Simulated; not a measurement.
# HoMn2Si2, ωPBEh: a self-consistent calculation at fixed positions

Program: an electronic-structure code (development build), plane waves with its own PAW datasets. The cell is a known structure type with other elements put in, at an estimated volume. It was generated, and needn't be a real material.

## Input

Lengths are in Å, energies in eV and positions fractional. Keys for the starting density, mixing and convergence are left out.

```yaml
crystal:
  lattice:
    - [0.0, 4.073344, 0.0]
    - [4.073344, 0.0, 0.0]
    - [2.036672, 2.036672, -4.882474]
  atoms:
    - { symbol: Ho, position: [0.0, 0.0, 0.0], spin: 4.0 }
    - { symbol: Mn, position: [0.75, 0.25, 0.5], spin: 4.5 }
    - { symbol: Mn, position: [0.25, 0.75, 0.5], spin: 4.5 }
    - { symbol: Si, position: [0.383, 0.383, 0.234], spin: 0.0 }
    - { symbol: Si, position: [0.617, 0.617, 0.766], spin: 0.0 }
kpoints:
  mp_grid: { grid: [3, 3, 2], shift: [0, 0, 0] }
magnetization:
  spin_polarized: true
scf:
  occupations: { method: fermi_dirac }
hamiltonian:
  pseudopotentials: { kind: paw }
  xc: wpbeh
basis:
  ecutwfc: 420
```

## Result

The hybrid ran on the mesh above. Its free energy and density were then corrected to a 5×5×4 mesh, by adding the change that a PBE run showed between the two meshes.

- Free energy: -20385.7079 eV per cell, -4077.1416 eV per atom (its zero depends on the PAW datasets)
- Valence electrons: 59
- Spin: collinear
- Total spin moment of the cell: about 11.1 μB

Electrons near each atom are the smooth valence density's integral over a sphere (radii in Å: Ho 1.40, Mn 1.40, Si 1.40). The spheres may overlap, only waves up to 11 Å⁻¹ are summed, and the values aren't ionic charges. The spin moments are the program's own, from other spheres that don't overlap.

| Atom | Electrons | Spin moment, μB |
|---|---|---|
| Ho 1 | 18.76 | 4.00 |
| Mn 2 | 14.61 | 3.57 |
| Mn 3 | 14.61 | 3.57 |
| Si 4 | 3.84 | -0.10 |
| Si 5 | 3.84 | -0.10 |

Long-wave Fourier components of the smooth valence density, as its integral over the cell times exp(-iG·r), in electrons:

| h k l | d, Å | Re | Im |
|---|---|---|---|
| 0 0 1 | 4.883 | -8.03 | 0.00 |
| 0 1 0 | 3.759 | 12.6 | 0.00 |
| 0 1 1 | 3.759 | 12.6 | 0.00 |
| 1 0 0 | 3.759 | 12.6 | 0.00 |
| 1 0 1 | 3.759 | 12.6 | 0.00 |
| 1 1 1 | 2.880 | -5.28 | 0.00 |
| 1 -1 0 | 2.880 | -5.25 | 0.00 |
| 0 1 2 | 2.543 | 12.4 | 0.00 |
| 0 1 -1 | 2.543 | 12.4 | 0.00 |
| 1 0 2 | 2.543 | 12.4 | 0.00 |
| 1 0 -1 | 2.543 | 12.4 | 0.00 |
| 1 1 0 | 2.481 | 29.8 | 0.00 |
| 1 1 2 | 2.481 | 29.8 | 0.00 |
| 1 -1 1 | 2.481 | 29.8 | 0.00 |

This state isn't known to be the ground state. A hybrid can settle in a wrong state on a partly filled d or f shell, so these values are doubtful.
